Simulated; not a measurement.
# LuOs4Se5O4, PBE: a self-consistent calculation at fixed positions

Program: an electronic-structure code (development build), plane waves with its own PAW datasets. The cell is a known structure type with other elements put in, then strained and with its atoms displaced. It was generated, and needn't be a real material.

## Input

Lengths are in Å, energies in eV and positions fractional. Keys for the starting density, mixing and convergence are left out.

```yaml
crystal:
  lattice:
    - [-0.051035, 3.693749, -0.056181]
    - [3.729728, -0.051035, 0.004149]
    - [1.820685, 2.074078, -16.815191]
  atoms:
    - { symbol: Lu, position: [0.516172, 0.50538, 0.995434] }
    - { symbol: Os, position: [0.143099, 0.119667, 0.768017] }
    - { symbol: Os, position: [0.873658, 0.892791, 0.228903] }
    - { symbol: Os, position: [0.333882, 0.298003, 0.380329] }
    - { symbol: Os, position: [0.718392, 0.704209, 0.625156] }
    - { symbol: Se, position: [0.037437, 0.998444, 0.003943] }
    - { symbol: Se, position: [0.21274, 0.233547, 0.551885] }
    - { symbol: Se, position: [0.807034, 0.766628, 0.444236] }
    - { symbol: Se, position: [0.388629, 0.391104, 0.15364] }
    - { symbol: Se, position: [0.59382, 0.57714, 0.845551] }
    - { symbol: O, position: [0.672536, 0.136411, 0.705812] }
    - { symbol: O, position: [0.144314, 0.643471, 0.694225] }
    - { symbol: O, position: [0.365682, 0.838764, 0.304149] }
    - { symbol: O, position: [0.854864, 0.370414, 0.293668] }
kpoints:
  mp_grid: { grid: [5, 5, 1], shift: [0.0, 0.5, 0.5] }
magnetization:
  spin_polarized: false
scf:
  occupations: { method: fermi_dirac }
  lower_state_search: "off"
hamiltonian:
  pseudopotentials: { kind: paw }
  xc: pbe
basis:
  ecutwfc: 420
```

## Result

- Free energy: -89873.3965 eV per cell, -6419.5283 eV per atom (its zero depends on the PAW datasets)
- Energy extrapolated to zero smearing: -89873.2021 eV per cell
- Valence electrons: 193
- k-points at the start of the run: 13
- Spin: not polarised

Electrons near each atom are the smooth valence density's integral over a sphere (radii in Å: Lu 1.40, Os 1.40, Se 1.40, O 0.95). The spheres may overlap, only waves up to 11 Å⁻¹ are summed, and the values aren't ionic charges.

| Atom | Electrons |
|---|---|
| Lu 1 | 23.27 |
| Os 2 | 14.48 |
| Os 3 | 14.47 |
| Os 4 | 14.40 |
| Os 5 | 14.48 |
| Se 6 | 15.37 |
| Se 7 | 14.85 |
| Se 8 | 14.86 |
| Se 9 | 14.99 |
| Se 10 | 15.04 |
| O 11 | 5.58 |
| O 12 | 5.57 |
| O 13 | 5.53 |
| O 14 | 5.54 |

Long-wave Fourier components of the smooth valence density, as its integral over the cell times exp(-iG·r), in electrons:

| h k l | d, Å | Re | Im |
|---|---|---|---|
| 0 0 1 | 16.783 | 2.59 | 0.39 |
| 0 0 2 | 8.392 | 5.04 | 0.42 |
| 0 0 3 | 5.595 | 19.4 | -0.93 |
| 0 0 4 | 4.196 | 22.8 | 3.55 |
| 0 1 0 | 3.707 | -15.1 | -1.16 |
| 0 1 1 | 3.705 | -17.0 | -2.28 |
| 1 0 1 | 3.681 | -20.3 | -1.32 |
| 1 0 0 | 3.657 | -12.2 | -1.28 |
| 0 1 -1 | 3.539 | -10.9 | 0.78 |
| 1 0 2 | 3.538 | -13.6 | -8.43 |
| 0 1 2 | 3.536 | -16.8 | -2.25 |
| 1 0 -1 | 3.474 | -14.8 | -1.44 |
| 0 0 5 | 3.357 | 43.7 | 0.31 |
| 1 0 3 | 3.277 | -13.0 | 1.60 |

This state isn't known to be the ground state.
